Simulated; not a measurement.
# K8Au8S8, PBE: a self-consistent calculation at fixed positions

Program: an electronic-structure code (development build), plane waves with its own PAW datasets. The cell is disordered. It was generated, and needn't be a real material.

## Input

Lengths are in Å, energies in eV and positions fractional. Keys for the starting density, mixing and convergence are left out.

```yaml
crystal:
  lattice:
    - [8.75009, 0.926323, -1.774645]
    - [-1.233891, 8.715062, -0.778238]
    - [0.839062, -0.018345, 8.89812]
  atoms:
    - { symbol: K, position: [0.782472, 0.744603, 0.871134] }
    - { symbol: K, position: [0.931971, 0.593765, 0.51112] }
    - { symbol: K, position: [0.317596, 0.359765, 0.044351] }
    - { symbol: K, position: [0.029532, 0.99293, 0.164419] }
    - { symbol: K, position: [0.623451, 0.086702, 0.12034] }
    - { symbol: K, position: [0.4295, 0.531031, 0.707938] }
    - { symbol: K, position: [0.101135, 0.064583, 0.777855] }
    - { symbol: K, position: [0.374073, 0.766135, 0.210561] }
    - { symbol: Au, position: [0.825268, 0.320104, 0.833236] }
    - { symbol: Au, position: [0.130139, 0.277221, 0.498646] }
    - { symbol: Au, position: [0.44412, 0.063096, 0.667299] }
    - { symbol: Au, position: [0.715604, 0.282032, 0.454803] }
    - { symbol: Au, position: [0.027555, 0.618627, 0.13667] }
    - { symbol: Au, position: [0.644745, 0.519637, 0.241616] }
    - { symbol: Au, position: [0.903765, 0.338708, 0.211312] }
    - { symbol: Au, position: [0.24879, 0.80626, 0.547399] }
    - { symbol: S, position: [0.450373, 0.859362, 0.871065] }
    - { symbol: S, position: [0.346606, 0.115324, 0.303346] }
    - { symbol: S, position: [0.716088, 0.816753, 0.304929] }
    - { symbol: S, position: [0.930649, 0.937889, 0.473395] }
    - { symbol: S, position: [0.734707, 0.046447, 0.624079] }
    - { symbol: S, position: [0.088495, 0.444051, 0.782829] }
    - { symbol: S, position: [0.439324, 0.381075, 0.381763] }
    - { symbol: S, position: [0.160806, 0.708002, 0.904021] }
kpoints:
  mp_grid: { grid: [2, 2, 2], shift: [0.5, 0.5, 0.5] }
magnetization:
  spin_polarized: false
scf:
  occupations: { method: fermi_dirac }
  lower_state_search: "off"
hamiltonian:
  pseudopotentials: { kind: paw }
  xc: pbe
basis:
  ecutwfc: 420
```

## Result

- Free energy: -124715.8168 eV per cell, -5196.4924 eV per atom (its zero depends on the PAW datasets)
- Energy extrapolated to zero smearing: -124715.6537 eV per cell
- Valence electrons: 272
- k-points at the start of the run: 4
- Spin: not polarised

Electrons near each atom are the smooth valence density's integral over a sphere (radii in Å: K 1.40, Au 1.40, S 1.32). The spheres may overlap, only waves up to 11 Å⁻¹ are summed, and the values aren't ionic charges.

| Atom | Electrons |
|---|---|
| K 1 | 7.81 |
| K 2 | 7.87 |
| K 3 | 7.84 |
| K 4 | 7.85 |
| K 5 | 7.86 |
| K 6 | 7.84 |
| K 7 | 7.85 |
| K 8 | 7.86 |
| Au 9 | 17.62 |
| Au 10 | 17.60 |
| Au 11 | 17.62 |
| Au 12 | 17.65 |
| Au 13 | 17.69 |
| Au 14 | 17.70 |
| Au 15 | 17.70 |
| Au 16 | 17.69 |
| S 17 | 5.11 |
| S 18 | 5.09 |
| S 19 | 5.10 |
| S 20 | 5.08 |
| S 21 | 5.06 |
| S 22 | 5.10 |
| S 23 | 5.08 |
| S 24 | 5.08 |

Long-wave Fourier components of the smooth valence density, as the integral over the cell of the density times exp(-iG·r), in electrons:

| h k l | d, Å | Re | Im |
|---|---|---|---|
| 1 0 0 | 8.922 | 20.1 | 8.74 |
| 0 0 1 | 8.838 | -26.2 | -16.8 |
| 0 1 0 | 8.786 | -19.1 | -27.4 |
| 1 0 -1 | 6.648 | -11.9 | 21.6 |
| 0 1 -1 | 6.587 | -17.6 | -11.8 |
| 1 -1 0 | 6.350 | -50.4 | -17.0 |
| 1 1 0 | 6.174 | 7.82 | -27.5 |
| 1 0 1 | 5.966 | 31.4 | 2.28 |
| 0 1 1 | 5.927 | -13.7 | 47.9 |
| 1 1 -1 | 5.456 | -6.13 | 15.9 |
| 1 -1 -1 | 5.159 | 11.3 | 15.5 |
| 1 -1 1 | 5.155 | -7.80 | -2.82 |
| 1 1 1 | 4.742 | -12.9 | 1.60 |
| 2 0 0 | 4.461 | -5.16 | 5.99 |

This state isn't known to be the ground state.
